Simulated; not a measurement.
# Ni2N2, a composed functional: a self-consistent calculation at fixed positions

Program: an electronic-structure code (development build), plane waves with its own PAW datasets. The cell is a known structure type with other elements put in, at an estimated volume. It was generated, and needn't be a real material.

## Input

Lengths are in Å, energies in eV and positions fractional. Keys for the starting density, mixing and convergence are left out.

```yaml
crystal:
  lattice:
    - [2.79623145, 0.0, 0.0]
    - [-1.39811522, 2.42160795, 0.0]
    - [0.0, 0.0, 5.17168331]
  atoms:
    - { symbol: Ni, position: [0.33333, 0.66667, 0.0], spin: 2.0 }
    - { symbol: Ni, position: [0.66666, 0.33333, 0.5], spin: 2.0 }
    - { symbol: "N", position: [0.33333, 0.66667, 0.385] }
    - { symbol: "N", position: [0.66666, 0.33333, 0.885] }
kpoints:
  mp_grid: { grid: [5, 5, 2], shift: [0, 0, 0] }
magnetization:
  spin_polarized: true
scf:
  occupations: { method: fermi_dirac }
hamiltonian:
  pseudopotentials: { kind: paw }
  xc: { exchange: pbesol, correlation: pbesol, exx: { coeff: 0.076 } }
basis:
  ecutwfc: 420
```

## Result

The hybrid ran on the mesh above. Its free energy and density were then corrected to a 7×7×4 mesh, by adding the change that a PBEsol run showed between the two meshes.

- Free energy: -12369.9980 eV per cell, -3092.4995 eV per atom (its zero depends on the PAW datasets)
- Valence electrons: 46
- k-points at the start of the run: 10
- Spin: collinear
- Total spin moment of the cell: about -0.6 μB

Electrons near each atom are the smooth valence density's integral over a sphere (radii in Å: Ni 1.38, N 1.02). The spheres may overlap, only waves up to 11 Å⁻¹ are summed, and the values aren't ionic charges. The spin moments are the program's own, from other spheres that don't overlap.

| Atom | Electrons | Spin moment, μB |
|---|---|---|
| Ni 1 | 19.49 | -0.19 |
| Ni 2 | 19.49 | -0.19 |
| N 3 | 5.27 | -0.08 |
| N 4 | 5.27 | -0.08 |

Long-wave Fourier components of the smooth valence density, as its integral over the cell times exp(-iG·r), in electrons:

| h k l | d, Å | Re | Im |
|---|---|---|---|
| 0 0 2 | 2.586 | 25.7 | 5.87 |
| 1 0 0 | 2.422 | -14.7 | 0.00 |
| 1 -1 0 | 2.422 | -14.7 | 0.00 |
| 0 1 0 | 2.422 | -14.7 | 0.00 |
| 0 1 1 | 2.193 | 2.70 | 16.3 |
| 0 1 -1 | 2.193 | -2.70 | 16.3 |
| 1 0 1 | 2.193 | -2.70 | -16.3 |
| 1 0 -1 | 2.193 | 2.70 | -16.3 |
| 1 -1 1 | 2.193 | 2.70 | 16.3 |
| 1 -1 -1 | 2.193 | -2.70 | 16.3 |
| 0 1 2 | 1.768 | -9.55 | -1.58 |
| 0 1 -2 | 1.768 | -9.55 | 1.58 |
| 1 0 2 | 1.768 | -9.55 | -1.58 |
| 1 0 -2 | 1.768 | -9.55 | 1.58 |

This state isn't known to be the ground state.
